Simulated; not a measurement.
# Mg2Fe4S8, a composed functional: a self-consistent calculation at fixed positions

Program: an electronic-structure code (development build), plane waves with its own PAW datasets. The cell is a known structure type with other elements put in, at an estimated volume. It was generated, and needn't be a real material.

## Input

Lengths are in Å, energies in eV and positions fractional. Keys for the starting density, mixing and convergence are left out.

```yaml
crystal:
  lattice:
    - [0.0, 4.9924732, 4.9924732]
    - [4.9924732, 0.0, 4.9924732]
    - [4.9924732, 4.9924732, 0.0]
  atoms:
    - { symbol: Mg, position: [0.0, 0.0, 0.0] }
    - { symbol: Mg, position: [0.25, 0.25, 0.25] }
    - { symbol: Fe, position: [0.625, 0.625, 0.625] }
    - { symbol: Fe, position: [0.125, 0.625, 0.625] }
    - { symbol: Fe, position: [0.625, 0.625, 0.125] }
    - { symbol: Fe, position: [0.625, 0.125, 0.625] }
    - { symbol: S, position: [0.375, 0.375, 0.375] }
    - { symbol: S, position: [0.375, 0.875, 0.875] }
    - { symbol: S, position: [0.375, 0.375, 0.875] }
    - { symbol: S, position: [0.875, 0.375, 0.875] }
    - { symbol: S, position: [0.875, 0.375, 0.375] }
    - { symbol: S, position: [0.875, 0.875, 0.875] }
    - { symbol: S, position: [0.375, 0.875, 0.375] }
    - { symbol: S, position: [0.875, 0.875, 0.375] }
kpoints:
  mp_grid: { grid: [3, 3, 3], shift: [0.0, 0.0, 0.0] }
magnetization:
  spin_polarized: false
scf:
  occupations: { method: fermi_dirac, width: 0.015 }
  lower_state_search: "off"
hamiltonian:
  pseudopotentials: { kind: paw }
  xc: { exchange: { rpw86: 0.89, pbe: 0.11 }, correlation: pbesol }
basis:
  ecutwfc: 420
```

## Result

- Free energy: -29241.3560 eV per cell, -2088.6683 eV per atom (its zero depends on the PAW datasets)
- Energy extrapolated to zero smearing: -29241.3399 eV per cell
- Valence electrons: 132
- k-points at the start of the run: 4
- Spin: not polarised

Electrons near each atom are the smooth valence density's integral over a sphere (radii in Å: Mg 1.40, Fe 1.40, S 1.32). The spheres may overlap, only waves up to 11 Å⁻¹ are summed, and the values aren't ionic charges.

| Atom | Electrons |
|---|---|
| Mg 1 | 10.06 |
| Mg 2 | 10.06 |
| Fe 3 | 15.40 |
| Fe 4 | 15.40 |
| Fe 5 | 15.40 |
| Fe 6 | 15.40 |
| S 7 | 5.37 |
| S 8 | 5.37 |
| S 9 | 5.37 |
| S 10 | 5.37 |
| S 11 | 5.37 |
| S 12 | 5.37 |
| S 13 | 5.37 |
| S 14 | 5.37 |

Long-wave Fourier components of the smooth valence density, as its integral over the cell times exp(-iG·r), in electrons:

| h k l | d, Å | Re | Im |
|---|---|---|---|
| 0 1 0 | 5.765 | -11.5 | 11.5 |
| 1 0 0 | 5.765 | -11.5 | 11.5 |
| 1 1 1 | 5.765 | -11.5 | -11.5 |
| 0 0 1 | 5.765 | -11.5 | 11.5 |
| 1 1 2 | 3.530 | 15.2 | 0.00 |
| 1 -1 0 | 3.530 | 15.2 | 0.00 |
| 0 1 -1 | 3.530 | 15.2 | 0.00 |
| 1 0 -1 | 3.530 | 15.2 | 0.00 |
| 1 2 1 | 3.530 | 15.2 | 0.00 |
| 2 1 1 | 3.530 | 15.2 | 0.00 |
| 0 2 1 | 3.011 | 23.3 | 23.3 |
| 1 2 2 | 3.011 | 23.3 | -23.3 |
| 1 -1 1 | 3.011 | 23.3 | -23.3 |
| 1 -1 -1 | 3.011 | 23.3 | 23.3 |

This state isn't known to be the ground state.
